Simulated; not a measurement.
# CrO2H, a composed functional: a self-consistent calculation at fixed positions

Program: an electronic-structure code (development build), plane waves with its own PAW datasets. The cell matches entry 9012135 of the Crystallography Open Database, at 1.033 times its volume per atom.

## Input

Lengths are in Å, energies in eV and positions fractional. Keys for the starting density, mixing and convergence are left out.

```yaml
crystal:
  lattice:
    - [1.50587145, 0.86941203, 4.50565433]
    - [-1.50587145, 0.86941203, 4.50565433]
    - [0.0, -1.73883416, 4.50565433]
  atoms:
    - { symbol: Cr, position: [0.0, 0.0, 0.0], spin: 3.0 }
    - { symbol: O, position: [0.6075, 0.6075, 0.6075], spin: 0.0 }
    - { symbol: O, position: [0.4246, 0.4246, 0.4246], spin: 0.0 }
    - { symbol: H, position: [0.4903, 0.4903, 0.4903], spin: 0.0 }
kpoints:
  mp_grid: { grid: [4, 4, 4], shift: [0, 0, 0] }
magnetization:
  spin_polarized: true
scf:
  occupations: { method: fermi_dirac, width: 0.03 }
hamiltonian:
  pseudopotentials: { kind: paw }
  xc:
    exchange: hjs_pbesol
    correlation: pbesol
    exx: { coeff: 0.324, omega: 0.282 }
basis:
  ecutwfc: 420
```

## Result

The hybrid ran on the mesh above. Its free energy and density were then corrected to a 7×7×7 mesh, by adding the change that a PBEsol run showed between the two meshes.

- Free energy: -4502.7683 eV per cell, -1125.6921 eV per atom (its zero depends on the PAW datasets)
- Valence electrons: 27
- k-points at the start of the run: 13
- Spin: collinear
- Total spin moment of the cell: about 3.0 μB

Electrons near each atom are the smooth valence density's integral over a sphere (radii in Å: Cr 1.40, O 0.95, H 0.66). The spheres may overlap, only waves up to 11 Å⁻¹ are summed, and the values aren't ionic charges. The spin moments are the program's own, from other spheres that don't overlap.

| Atom | Electrons | Spin moment, μB |
|---|---|---|
| Cr 1 | 13.96 | 2.43 |
| O 2 | 5.85 | 0.01 |
| O 3 | 5.99 | 0.00 |
| H 4 | 1.31 | 0.00 |

Long-wave Fourier components of the smooth valence density, as the integral over the cell of the density times exp(-iG·r), in electrons:

| h k l | d, Å | Re | Im |
|---|---|---|---|
| 1 1 1 | 4.506 | 12.1 | -0.65 |
| 0 1 0 | 2.561 | 1.10 | 0.68 |
| 1 0 0 | 2.561 | 1.10 | 0.68 |
| 0 0 1 | 2.561 | 1.10 | 0.68 |
| 0 1 1 | 2.433 | 11.4 | -0.60 |
| 1 0 1 | 2.433 | 11.4 | -0.60 |
| 1 1 0 | 2.433 | 11.4 | -0.60 |
| 2 2 2 | 2.253 | 2.18 | 4.03 |
| 1 2 1 | 2.065 | 3.29 | 1.81 |
| 2 1 1 | 2.065 | 3.29 | 1.81 |
| 1 1 2 | 2.065 | 3.29 | 1.81 |
| 1 2 2 | 1.877 | 10.6 | -2.73 |
| 2 2 1 | 1.877 | 10.6 | -2.73 |
| 2 1 2 | 1.877 | 10.6 | -2.73 |

This state isn't known to be the ground state. The atoms' spin moments are those before the correction to the finer mesh. A hybrid can settle in a wrong state on a partly filled d or f shell, so these values are doubtful.
